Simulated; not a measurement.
# Yb2Pt6, r2SCAN: a self-consistent calculation at fixed positions

Program: an electronic-structure code (development build), plane waves with its own PAW datasets. The cell matches entry 1522642 of the Crystallography Open Database, at 1.042 times its volume per atom.

## Input

Lengths are in Å, energies in eV and positions fractional. Keys for the starting density, mixing and convergence are left out.

```yaml
crystal:
  lattice:
    - [4.13667763, 4.13667763, 0.0]
    - [0.0, 4.13667763, 4.13667763]
    - [4.13667763, 0.0, 4.13667763]
  atoms:
    - { symbol: Yb, position: [0.0, 0.0, 0.0] }
    - { symbol: Yb, position: [0.5, 0.5, 0.5] }
    - { symbol: Pt, position: [0.0, 0.5, 0.0] }
    - { symbol: Pt, position: [0.5, 0.0, 0.5] }
    - { symbol: Pt, position: [0.0, 0.0, 0.5] }
    - { symbol: Pt, position: [0.5, 0.5, 0.0] }
    - { symbol: Pt, position: [0.0, 0.5, 0.5] }
    - { symbol: Pt, position: [0.5, 0.0, 0.0] }
  symmetry: { detect: false, time_reversal: true }
kpoints:
  mp_grid: { grid: [4, 4, 4], shift: [0.0, 0.0, 0.0] }
magnetization:
  spin_polarized: true
scf:
  occupations: { method: fermi_dirac }
  lower_state_search: "off"
hamiltonian:
  pseudopotentials: { kind: paw }
  xc: r2scan
basis:
  ecutwfc: 500
```

## Result

- Free energy: -102839.6924 eV per cell, -12854.9615 eV per atom (its zero depends on the PAW datasets)
- Energy extrapolated to zero smearing: -102839.5398 eV per cell
- Valence electrons: 156
- k-points at the start of the run: 36
- Spin: collinear
- Total spin moment of the cell: about 1.4 μB

Electrons near each atom are the smooth valence density's integral over a sphere (radii in Å: Yb 1.40, Pt 1.40). The spheres may overlap, only waves up to 11 Å⁻¹ are summed, and the values aren't ionic charges. The spin moments are the program's own, from other spheres that don't overlap.

| Atom | Electrons | Spin moment, μB |
|---|---|---|
| Yb 1 | 22.14 | 0.65 |
| Yb 2 | 22.14 | 0.65 |
| Pt 3 | 16.98 | 0.02 |
| Pt 4 | 16.98 | 0.02 |
| Pt 5 | 16.98 | 0.02 |
| Pt 6 | 16.98 | 0.02 |
| Pt 7 | 16.98 | 0.02 |
| Pt 8 | 16.98 | 0.02 |

Long-wave Fourier components of the smooth valence density, as its integral over the cell times exp(-iG·r), in electrons:

| h k l | d, Å | Re | Im |
|---|---|---|---|
| 0 1 1 | 4.137 | 10.9 | 0.00 |
| 1 0 1 | 4.137 | 10.9 | 0.00 |
| 1 1 0 | 4.137 | 10.9 | 0.00 |
| 0 1 -1 | 2.925 | 10.9 | 0.00 |
| 1 0 -1 | 2.925 | 10.9 | 0.00 |
| 1 1 2 | 2.925 | 10.9 | 0.00 |
| 1 2 1 | 2.925 | 10.9 | 0.00 |
| 1 -1 0 | 2.925 | 10.9 | 0.00 |
| 2 1 1 | 2.925 | 10.9 | 0.00 |
| 0 0 2 | 2.388 | 78.2 | 0.00 |
| 0 2 0 | 2.388 | 78.2 | 0.00 |
| 2 0 0 | 2.388 | 78.2 | 0.00 |
| 2 2 2 | 2.388 | 78.2 | 0.00 |
| 0 2 2 | 2.068 | 65.0 | 0.00 |

This state isn't known to be the ground state.
